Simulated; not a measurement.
# Os2Cl6, PBEsol with spin-orbit coupling: a self-consistent calculation at fixed positions

Program: an electronic-structure code (development build), plane waves with its own PAW datasets. The cell is a known structure type with other elements put in, at an estimated volume. It was generated, and needn't be a real material.

## Input

Lengths are in Å, energies in eV and positions fractional. Keys for the starting density, mixing and convergence are left out.

```yaml
crystal:
  lattice:
    - [6.367439, 0.0, 0.0]
    - [-3.18372, 5.514368, 0.0]
    - [0.0, 0.0, 6.84759]
  atoms:
    - { symbol: Os, position: [0.3333, 0.6667, 0.25], spin: 2, spin_axis: [-0.34259, -0.89195, -0.29505] }
    - { symbol: Os, position: [0.6666, 0.3333, 0.75], spin: 2, spin_axis: [-0.34259, -0.89195, -0.29505] }
    - { symbol: Cl, position: [0.3333, 0.0, 0.25] }
    - { symbol: Cl, position: [0.3333, 0.3333, 0.75] }
    - { symbol: Cl, position: [0.0, 0.3333, 0.25] }
    - { symbol: Cl, position: [0.6667, 0.0, 0.75] }
    - { symbol: Cl, position: [0.6667, 0.6667, 0.25] }
    - { symbol: Cl, position: [0.0, 0.6667, 0.75] }
kpoints:
  mp_grid: { grid: [3, 3, 3], shift: [0.0, 0.0, 0.0] }
magnetization:
  noncollinear: true
  spin_orbit: true
scf:
  occupations: { method: fermi_dirac, width: 0.0261 }
hamiltonian:
  pseudopotentials: { kind: paw_fr }
  xc: pbesol
basis:
  ecutwfc: 420
```

## Result

- Free energy: -28921.5086 eV per cell, -3615.1886 eV per atom (its zero depends on the PAW datasets)
- Energy extrapolated to zero smearing: -28921.5042 eV per cell
- Valence electrons: 74
- k-points at the start of the run: 27
- Spin: spinor wavefunctions
- Total spin moment of the cell: about (0.0, 0.0, -2.7) μB

Electrons near each atom are the smooth valence density's integral over a sphere (radii in Å: Os 1.40, Cl 1.28). The spheres may overlap, only waves up to 11 Å⁻¹ are summed, and the values aren't ionic charges. The spin moments are the program's own, under a smooth weight round each atom that overlaps its neighbours', so an atom can show some of a neighbour's spin and they needn't add up to the total.

| Atom | Electrons | Spin moment (x, y, z), μB |
|---|---|---|
| Os 1 | 15.11 | 0.00, 0.00, -0.71 |
| Os 2 | 15.11 | 0.00, 0.00, -0.71 |
| Cl 3 | 6.31 | 0.00, 0.00, -0.13 |
| Cl 4 | 6.31 | 0.00, 0.00, -0.13 |
| Cl 5 | 6.31 | 0.00, 0.00, -0.13 |
| Cl 6 | 6.31 | 0.00, 0.00, -0.13 |
| Cl 7 | 6.31 | 0.00, 0.00, -0.13 |
| Cl 8 | 6.31 | 0.00, 0.00, -0.13 |

Long-wave Fourier components of the smooth valence density, as its integral over the cell times exp(-iG·r), in electrons:

| h k l | d, Å | Re | Im |
|---|---|---|---|
| 0 1 0 | 5.514 | -13.2 | 0.00 |
| 1 -1 0 | 5.514 | -13.3 | 0.00 |
| 1 0 0 | 5.514 | -13.3 | 0.00 |
| 0 1 1 | 4.295 | 20.4 | 0.00 |
| 0 1 -1 | 4.295 | -20.4 | 0.00 |
| 1 -1 1 | 4.295 | 20.4 | 0.01 |
| 1 -1 -1 | 4.295 | -20.4 | -0.01 |
| 1 0 1 | 4.295 | -20.4 | -0.01 |
| 1 0 -1 | 4.295 | 20.4 | 0.01 |
| 0 0 2 | 3.424 | -43.7 | 0.00 |
| 1 -2 0 | 3.184 | 8.05 | 0.01 |
| 1 1 0 | 3.184 | 8.05 | 0.01 |
| 2 -1 0 | 3.184 | 8.05 | 0.01 |
| 0 1 2 | 2.909 | 8.63 | 0.00 |

This state isn't known to be the ground state.
